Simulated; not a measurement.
# Ir2O4, r2SCAN: a self-consistent calculation at fixed positions

Program: an electronic-structure code (development build), plane waves with its own PAW datasets. The cell is disordered. It was generated, and needn't be a real material. It carries a charge of +1 e.

## Input

Lengths are in Å, energies in eV and positions fractional. Keys for the starting density, mixing and convergence are left out.

```yaml
crystal:
  lattice:
    - [3.715039, -0.615327, 0.099869]
    - [0.110158, 4.801625, -0.418048]
    - [0.49242, 0.838819, 3.920557]
  atoms:
    - { symbol: Ir, position: [0.807819, 0.547308, 0.063199] }
    - { symbol: Ir, position: [0.210977, 0.294885, 0.558648] }
    - { symbol: O, position: [0.348238, 0.827645, 0.13213] }
    - { symbol: O, position: [0.144089, 0.797491, 0.566315] }
    - { symbol: O, position: [0.645486, 0.113505, 0.865396] }
    - { symbol: O, position: [0.635068, 0.82821, 0.597791] }
kpoints:
  mp_grid: { grid: [5, 4, 5], shift: [0.5, 0.5, 0.0] }
magnetization:
  spin_polarized: false
scf:
  occupations: { method: fermi_dirac }
  lower_state_search: "off"
hamiltonian:
  pseudopotentials: { kind: paw }
  xc: r2scan
total_charge: 1
basis:
  ecutwfc: 500
```

## Result

- Free energy: -26163.3337 eV per cell, -4360.5556 eV per atom (its zero depends on the PAW datasets)
- Energy extrapolated to zero smearing: -26163.2349 eV per cell
- Valence electrons: 57
- k-points at the start of the run: 50
- Spin: not polarised

Electrons near each atom are the smooth valence density's integral over a sphere (radii in Å: Ir 1.40, O 0.95). The spheres may overlap, only waves up to 11 Å⁻¹ are summed, and the values aren't ionic charges.

| Atom | Electrons |
|---|---|
| Ir 1 | 15.25 |
| Ir 2 | 15.21 |
| O 3 | 5.29 |
| O 4 | 5.32 |
| O 5 | 5.33 |
| O 6 | 5.28 |

Long-wave Fourier components of the smooth valence density, as the integral over the cell of the density times exp(-iG·r), in electrons:

| h k l | d, Å | Re | Im |
|---|---|---|---|
| 0 1 0 | 4.722 | -6.11 | 1.73 |
| 0 0 1 | 3.972 | -2.07 | 4.45 |
| 1 0 0 | 3.696 | 1.10 | -0.61 |
| 0 1 1 | 3.281 | 0.13 | 11.5 |
| 1 -1 0 | 3.164 | -1.45 | -3.03 |
| 1 0 1 | 2.904 | -1.07 | 15.8 |
| 0 1 -1 | 2.845 | -10.3 | -0.02 |
| 1 1 0 | 2.709 | -12.3 | -5.68 |
| 1 0 -1 | 2.543 | -3.16 | 15.6 |
| 1 -1 1 | 2.496 | -16.3 | -7.73 |
| 1 -1 -1 | 2.455 | -5.41 | -12.7 |
| 1 1 1 | 2.452 | -3.63 | -8.91 |
| 0 2 0 | 2.361 | -6.37 | 4.20 |
| 0 2 1 | 2.171 | 12.6 | -15.5 |

This state isn't known to be the ground state.
